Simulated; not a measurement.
# FeS4Rh2, r2SCAN: a self-consistent calculation at fixed positions

Program: an electronic-structure code (development build), plane waves with its own PAW datasets. The cell is a known structure type with other elements put in, then strained and with its atoms displaced. It was generated, and needn't be a real material.

## Input

Lengths are in Å, energies in eV and positions fractional. Keys for the starting density, mixing and convergence are left out.

```yaml
crystal:
  lattice:
    - [-0.013132, 3.166932, 0.001969]
    - [3.657409, -1.59517, 5.0521]
    - [2.769142, -0.014525, -5.018834]
  atoms:
    - { symbol: Fe, position: [0.05536, 0.987159, 0.991419] }
    - { symbol: S, position: [0.359388, 0.743724, 0.056447] }
    - { symbol: S, position: [0.654268, 0.279857, 0.990797] }
    - { symbol: S, position: [0.156614, 0.218194, 0.458225] }
    - { symbol: S, position: [0.947687, 0.786633, 0.537631] }
    - { symbol: Rh, position: [0.334848, 0.522446, 0.289699] }
    - { symbol: Rh, position: [0.754398, 0.519672, 0.728057] }
kpoints:
  mp_grid: { grid: [6, 3, 4], shift: [0.5, 0.5, 0.0] }
magnetization:
  spin_polarized: false
scf:
  occupations: { method: cold, width: 0.1216 }
  lower_state_search: "off"
hamiltonian:
  pseudopotentials: { kind: paw }
  xc: r2scan
basis:
  ecutwfc: 500
```

## Result

- Free energy: -20940.8928 eV per cell, -2991.5561 eV per atom (its zero depends on the PAW datasets)
- Energy extrapolated to zero smearing: -20940.8918 eV per cell
- Valence electrons: 74
- k-points at the start of the run: 36
- Spin: not polarised

Electrons near each atom are the smooth valence density's integral over a sphere (radii in Å: Fe 1.40, S 1.32, Rh 1.40). The spheres may overlap, only waves up to 11 Å⁻¹ are summed, and the values aren't ionic charges.

| Atom | Electrons |
|---|---|
| Fe 1 | 15.99 |
| S 2 | 5.66 |
| S 3 | 5.59 |
| S 4 | 5.40 |
| S 5 | 5.63 |
| Rh 6 | 16.82 |
| Rh 7 | 16.54 |

Long-wave Fourier components of the smooth valence density, as its integral over the cell times exp(-iG·r), in electrons:

| h k l | d, Å | Re | Im |
|---|---|---|---|
| 0 1 0 | 5.638 | -13.9 | 5.05 |
| 0 0 1 | 5.184 | 8.51 | -0.32 |
| 0 1 -1 | 5.034 | 16.7 | -0.24 |
| 0 1 1 | 3.196 | 14.1 | 0.64 |
| 0 2 -1 | 3.091 | 8.24 | 1.91 |
| 1 -1 0 | 3.054 | 15.7 | -7.00 |
| 1 0 0 | 3.044 | 6.39 | -3.63 |
| 0 1 -2 | 2.864 | 26.6 | -1.13 |
| 0 2 0 | 2.819 | 21.9 | -2.79 |
| 1 0 -1 | 2.777 | 24.9 | -8.04 |
| 1 -1 1 | 2.766 | 22.8 | -6.65 |
| 0 0 2 | 2.592 | -0.08 | 2.11 |
| 0 2 -2 | 2.517 | -12.9 | 2.97 |
| 1 -1 -1 | 2.515 | -14.9 | -2.66 |

This state isn't known to be the ground state.
